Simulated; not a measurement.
# Si2W2O8, a composed functional: a self-consistent calculation at fixed positions

Program: an electronic-structure code (development build), plane waves with its own PAW datasets. The cell is a known structure type with other elements put in, then strained and with its atoms displaced. It was generated, and needn't be a real material.

## Input

Lengths are in Å, energies in eV and positions fractional. Keys for the starting density, mixing and convergence are left out.

```yaml
crystal:
  lattice:
    - [4.641524, 2.844483, 0.031927]
    - [4.656176, -2.867774, -0.015722]
    - [0.177918, -0.038362, -4.527318]
  atoms:
    - { symbol: Si, position: [0.232918, 0.252009, 0.498156] }
    - { symbol: Si, position: [0.766751, 0.736057, 0.452853] }
    - { symbol: W, position: [0.745199, 0.265851, 0.983942] }
    - { symbol: W, position: [0.207273, 0.781576, 0.97908] }
    - { symbol: O, position: [0.42391, 0.914699, 0.687344] }
    - { symbol: O, position: [0.118099, 0.612309, 0.2754] }
    - { symbol: O, position: [0.610337, 0.06056, 0.287745] }
    - { symbol: O, position: [0.905197, 0.392292, 0.704911] }
    - { symbol: O, position: [0.112226, 0.146629, 0.15484] }
    - { symbol: O, position: [0.898989, 0.87207, 0.75428] }
    - { symbol: O, position: [0.406774, 0.407329, 0.773786] }
    - { symbol: O, position: [0.620139, 0.530833, 0.226464] }
kpoints:
  mp_grid: { grid: [4, 4, 4], shift: [0.5, 0.5, 0.5] }
magnetization:
  spin_polarized: false
scf:
  occupations: { method: fermi_dirac, width: 0.0702 }
  lower_state_search: "off"
hamiltonian:
  pseudopotentials: { kind: paw }
  xc: { exchange: { rpw86: 0.29, pbe: 0.71 }, correlation: pbe }
basis:
  ecutwfc: 420
```

## Result

- Free energy: -26644.3868 eV per cell, -2220.3656 eV per atom (its zero depends on the PAW datasets)
- Energy extrapolated to zero smearing: -26644.3671 eV per cell
- Valence electrons: 84
- k-points at the start of the run: 32
- Spin: not polarised

Electrons near each atom are the smooth valence density's integral over a sphere (radii in Å: Si 1.40, W 1.40, O 0.95). The spheres may overlap, only waves up to 11 Å⁻¹ are summed, and the values aren't ionic charges.

| Atom | Electrons |
|---|---|
| Si 1 | 4.42 |
| Si 2 | 4.86 |
| W 3 | 14.00 |
| W 4 | 13.48 |
| O 5 | 5.79 |
| O 6 | 5.91 |
| O 7 | 5.84 |
| O 8 | 5.92 |
| O 9 | 5.85 |
| O 10 | 5.87 |
| O 11 | 5.82 |
| O 12 | 5.93 |

Long-wave Fourier components of the smooth valence density, as its integral over the cell times exp(-iG·r), in electrons:

| h k l | d, Å | Re | Im |
|---|---|---|---|
| 0 1 0 | 4.875 | -0.45 | -1.66 |
| 1 0 0 | 4.856 | 2.45 | 1.13 |
| 1 1 0 | 4.646 | 14.3 | 0.80 |
| 0 0 1 | 4.527 | 15.2 | 2.27 |
| 0 1 1 | 3.375 | -0.68 | -1.40 |
| 1 0 1 | 3.320 | 3.89 | -0.86 |
| 1 1 1 | 3.305 | 20.5 | 0.02 |
| 1 0 -1 | 3.303 | 3.32 | -1.82 |
| 0 1 -1 | 3.263 | 1.44 | -3.77 |
| 1 1 -1 | 3.183 | 19.8 | -2.45 |
| 1 -1 0 | 2.856 | -11.8 | -4.01 |
| 1 2 0 | 2.728 | -11.9 | 1.12 |
| 2 1 0 | 2.717 | 1.84 | 0.47 |
| 0 2 0 | 2.438 | -1.27 | 6.05 |

This state isn't known to be the ground state.
